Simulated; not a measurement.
# NaCoZr2F11, PBE: a self-consistent calculation at fixed positions

Program: an electronic-structure code (development build), plane waves with its own PAW datasets. The cell is disordered. It was generated, and needn't be a real material.

## Input

Lengths are in Å, energies in eV and positions fractional. Keys for the starting density, mixing and convergence are left out.

```yaml
crystal:
  lattice:
    - [5.344843, -0.801953, 0.62102]
    - [-0.700955, 6.551712, 1.385553]
    - [-0.438169, 0.259127, 6.286806]
  atoms:
    - { symbol: Na, position: [0.714421, 0.547535, 0.948087] }
    - { symbol: Co, position: [0.36666, 0.894954, 0.5732] }
    - { symbol: Zr, position: [0.351188, 0.432921, 0.530661] }
    - { symbol: Zr, position: [0.358233, 0.875384, 0.079776] }
    - { symbol: F, position: [0.776347, 0.292632, 0.349694] }
    - { symbol: F, position: [0.756811, 0.960509, 0.367125] }
    - { symbol: F, position: [0.454635, 0.197417, 0.268265] }
    - { symbol: F, position: [0.070438, 0.040616, 0.70515] }
    - { symbol: F, position: [0.941255, 0.017231, 0.985566] }
    - { symbol: F, position: [0.729861, 0.947956, 0.756198] }
    - { symbol: F, position: [0.098327, 0.090026, 0.280334] }
    - { symbol: F, position: [0.08024, 0.368578, 0.156836] }
    - { symbol: F, position: [0.893477, 0.667721, 0.292213] }
    - { symbol: F, position: [0.923568, 0.795842, 0.560557] }
    - { symbol: F, position: [0.777245, 0.171183, 0.114593] }
kpoints:
  mp_grid: { grid: [4, 3, 3], shift: [0.0, 0.0, 0.0] }
magnetization:
  spin_polarized: false
scf:
  occupations: { method: fermi_dirac }
  lower_state_search: "off"
hamiltonian:
  pseudopotentials: { kind: paw }
  xc: pbe
basis:
  ecutwfc: 420
```

## Result

- Free energy: -23843.4421 eV per cell, -1589.5628 eV per atom (its zero depends on the PAW datasets)
- Energy extrapolated to zero smearing: -23843.1724 eV per cell
- Valence electrons: 127
- k-points at the start of the run: 19
- Spin: not polarised

Electrons near each atom are the smooth valence density's integral over a sphere (radii in Å: Na 1.40, Co 1.39, Zr 1.40, F 0.96). The spheres may overlap, only waves up to 11 Å⁻¹ are summed, and the values aren't ionic charges.

| Atom | Electrons |
|---|---|
| Na 1 | 8.17 |
| Co 2 | 15.91 |
| Zr 3 | 9.44 |
| Zr 4 | 9.41 |
| F 5 | 6.54 |
| F 6 | 6.52 |
| F 7 | 6.59 |
| F 8 | 6.58 |
| F 9 | 6.55 |
| F 10 | 6.59 |
| F 11 | 6.54 |
| F 12 | 6.55 |
| F 13 | 6.57 |
| F 14 | 6.55 |
| F 15 | 6.57 |

Long-wave Fourier components of the smooth valence density, as its integral over the cell times exp(-iG·r), in electrons:

| h k l | d, Å | Re | Im |
|---|---|---|---|
| 0 1 0 | 6.325 | 31.6 | 1.62 |
| 0 0 1 | 6.072 | -11.9 | -17.0 |
| 1 0 0 | 5.277 | 6.56 | 5.89 |
| 0 1 1 | 5.119 | -24.5 | -1.58 |
| 1 -1 0 | 4.636 | 1.73 | -0.06 |
| 1 0 1 | 4.199 | 13.1 | 6.58 |
| 1 -1 -1 | 3.892 | 2.20 | -5.87 |
| 0 1 -1 | 3.890 | 12.6 | -14.2 |
| 1 0 -1 | 3.797 | 2.45 | 18.4 |
| 1 1 0 | 3.644 | 4.51 | -7.06 |
| 1 -1 1 | 3.508 | -2.15 | 13.7 |
| 1 1 1 | 3.489 | 8.14 | -6.34 |
| 0 2 1 | 3.175 | -5.87 | 1.07 |
| 0 2 0 | 3.162 | 14.3 | 14.6 |

This state isn't known to be the ground state.
